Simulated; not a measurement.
# Mn4O8H4, a composed functional: a self-consistent calculation at fixed positions

Program: an electronic-structure code (development build), plane waves with its own PAW datasets. The cell is a slab in vacuum. It was generated, and needn't be a real material.

## Input

Lengths are in Å, energies in eV and positions fractional. Keys for the starting density, mixing and convergence are left out.

```yaml
crystal:
  lattice:
    - [7.724874, 0.0, 0.0]
    - [1.930033, -7.367805, 0.0]
    - [0.0, 0.0, 18.8197159]
  atoms:
    - { symbol: Mn, position: [0.667493, 0.66433, 0.46332395] }
    - { symbol: Mn, position: [0.169338, 0.674039, 0.45715895] }
    - { symbol: Mn, position: [0.182897, 0.176121, 0.451654] }
    - { symbol: Mn, position: [0.680347, 0.178757, 0.46431128] }
    - { symbol: O, position: [0.55216, 0.813082, 0.54769312] }
    - { symbol: O, position: [0.816828, 0.059906, 0.54494231] }
    - { symbol: O, position: [0.903765, 0.654548, 0.51092033] }
    - { symbol: O, position: [0.661583, 0.397472, 0.51456284] }
    - { symbol: O, position: [0.06972, 0.31189, 0.54263043] }
    - { symbol: O, position: [0.319219, 0.558882, 0.548346] }
    - { symbol: O, position: [0.417515, 0.152349, 0.50947914] }
    - { symbol: O, position: [0.158677, 0.90606, 0.5136706] }
    - { symbol: H, position: [0.00796, 0.447158, 0.53336136] }
    - { symbol: H, position: [0.445962, 0.504547, 0.53204953] }
    - { symbol: H, position: [0.460304, 0.032898, 0.52896315] }
    - { symbol: H, position: [0.029784, 0.962369, 0.52819971] }
kpoints:
  mp_grid: { grid: [3, 3, 1], shift: [0.5, 0.0, 0.0] }
magnetization:
  spin_polarized: false
scf:
  occupations: { method: fermi_dirac, width: 0.0381 }
  lower_state_search: "off"
hamiltonian:
  pseudopotentials: { kind: paw }
  xc: { exchange: r2scan, correlation: pbesol }
efield:
  axis: 3
  dipole_correction: true
basis:
  ecutwfc: 500
```

## Result

- Free energy: -20223.4051 eV per cell, -1263.9628 eV per atom (its zero depends on the PAW datasets)
- Energy extrapolated to zero smearing: -20223.3295 eV per cell
- Valence electrons: 112
- k-points at the start of the run: 5
- Spin: not polarised

Electrons near each atom are the smooth valence density's integral over a sphere (radii in Å: Mn 1.40, O 0.95, H 0.66). The spheres may overlap, only waves up to 11 Å⁻¹ are summed, and the values aren't ionic charges.

| Atom | Electrons |
|---|---|
| Mn 1 | 14.04 |
| Mn 2 | 13.92 |
| Mn 3 | 13.91 |
| Mn 4 | 14.33 |
| O 5 | 5.33 |
| O 6 | 5.36 |
| O 7 | 5.43 |
| O 8 | 5.47 |
| O 9 | 5.60 |
| O 10 | 5.61 |
| O 11 | 5.76 |
| O 12 | 5.69 |
| H 13 | 0.91 |
| H 14 | 0.97 |
| H 15 | 1.08 |
| H 16 | 0.94 |

Long-wave Fourier components of the smooth valence density, as its integral over the cell times exp(-iG·r), in electrons:

| h k l | d, Å | Re | Im |
|---|---|---|---|
| 0 0 1 | 18.820 | -108 | -5.21 |
| 0 0 2 | 9.410 | 95.6 | 9.54 |
| 1 0 0 | 7.473 | -0.73 | -0.98 |
| 0 1 0 | 7.368 | -0.96 | -1.12 |
| 1 0 1 | 6.945 | -0.34 | -0.32 |
| 1 0 -1 | 6.945 | 1.98 | 1.44 |
| 0 1 1 | 6.861 | 0.34 | 1.01 |
| 0 1 -1 | 6.861 | 1.55 | 1.09 |
| 0 0 3 | 6.273 | -77.9 | -12.5 |
| 1 1 0 | 6.072 | 1.10 | -0.57 |
| 1 0 2 | 5.852 | 0.94 | 2.14 |
| 1 0 -2 | 5.852 | -3.06 | -0.92 |
| 0 1 2 | 5.801 | 0.14 | -0.83 |
| 0 1 -2 | 5.801 | -1.94 | -0.89 |

This state isn't known to be the ground state.
